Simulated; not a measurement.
# RuHg2, PBE: a self-consistent calculation at fixed positions

Program: an electronic-structure code (development build), plane waves with its own PAW datasets. The cell is a known structure type with other elements put in, then strained and with its atoms displaced. It was generated, and needn't be a real material.

## Input

Lengths are in Å, energies in eV and positions fractional. Keys for the starting density, mixing and convergence are left out.

```yaml
crystal:
  lattice:
    - [4.381328, -0.063452, -0.107282]
    - [-0.063452, 4.762957, -0.109505]
    - [-0.070672, -0.072137, 3.092092]
  atoms:
    - { symbol: Ru, position: [0.020067, 0.00632, 0.990035] }
    - { symbol: Hg, position: [0.012667, 0.498426, 0.50697] }
    - { symbol: Hg, position: [0.480359, 0.993331, 0.510013] }
kpoints:
  mp_grid: { grid: [4, 4, 6], shift: [0.5, 0.0, 0.0] }
magnetization:
  spin_polarized: false
scf:
  occupations: { method: fermi_dirac }
  lower_state_search: "off"
hamiltonian:
  pseudopotentials: { kind: paw }
  xc: pbe
basis:
  ecutwfc: 420
```

## Result

- Free energy: -33504.0869 eV per cell, -11168.0290 eV per atom (its zero depends on the PAW datasets)
- Energy extrapolated to zero smearing: -33504.0524 eV per cell
- Valence electrons: 56
- k-points at the start of the run: 48
- Spin: not polarised

Electrons near each atom are the smooth valence density's integral over a sphere (radii in Å: Ru 1.40, Hg 1.40). The spheres may overlap, only waves up to 11 Å⁻¹ are summed, and the values aren't ionic charges.

| Atom | Electrons |
|---|---|
| Ru 1 | 15.12 |
| Hg 2 | 18.62 |
| Hg 3 | 18.79 |

Long-wave Fourier components of the smooth valence density, as its integral over the cell times exp(-iG·r), in electrons:

| h k l | d, Å | Re | Im |
|---|---|---|---|
| 0 1 0 | 4.758 | 12.9 | 0.01 |
| 1 0 0 | 4.376 | 12.4 | -4.77 |
| 1 -1 0 | 3.269 | -16.3 | -0.80 |
| 1 1 0 | 3.175 | -15.9 | -2.93 |
| 0 0 1 | 3.087 | -15.6 | 1.99 |
| 0 1 -1 | 2.647 | 8.49 | -1.44 |
| 1 0 -1 | 2.582 | 7.88 | 0.83 |
| 0 1 1 | 2.535 | 8.07 | 0.06 |
| 1 0 1 | 2.467 | 7.79 | 1.40 |
| 0 2 0 | 2.379 | 27.1 | 0.43 |
| 1 1 -1 | 2.291 | 25.5 | 0.27 |
| 1 -1 -1 | 2.248 | 25.1 | -0.14 |
| 1 -1 1 | 2.240 | 25.1 | -1.22 |
| 2 0 0 | 2.188 | 23.7 | -0.90 |

This state isn't known to be the ground state.
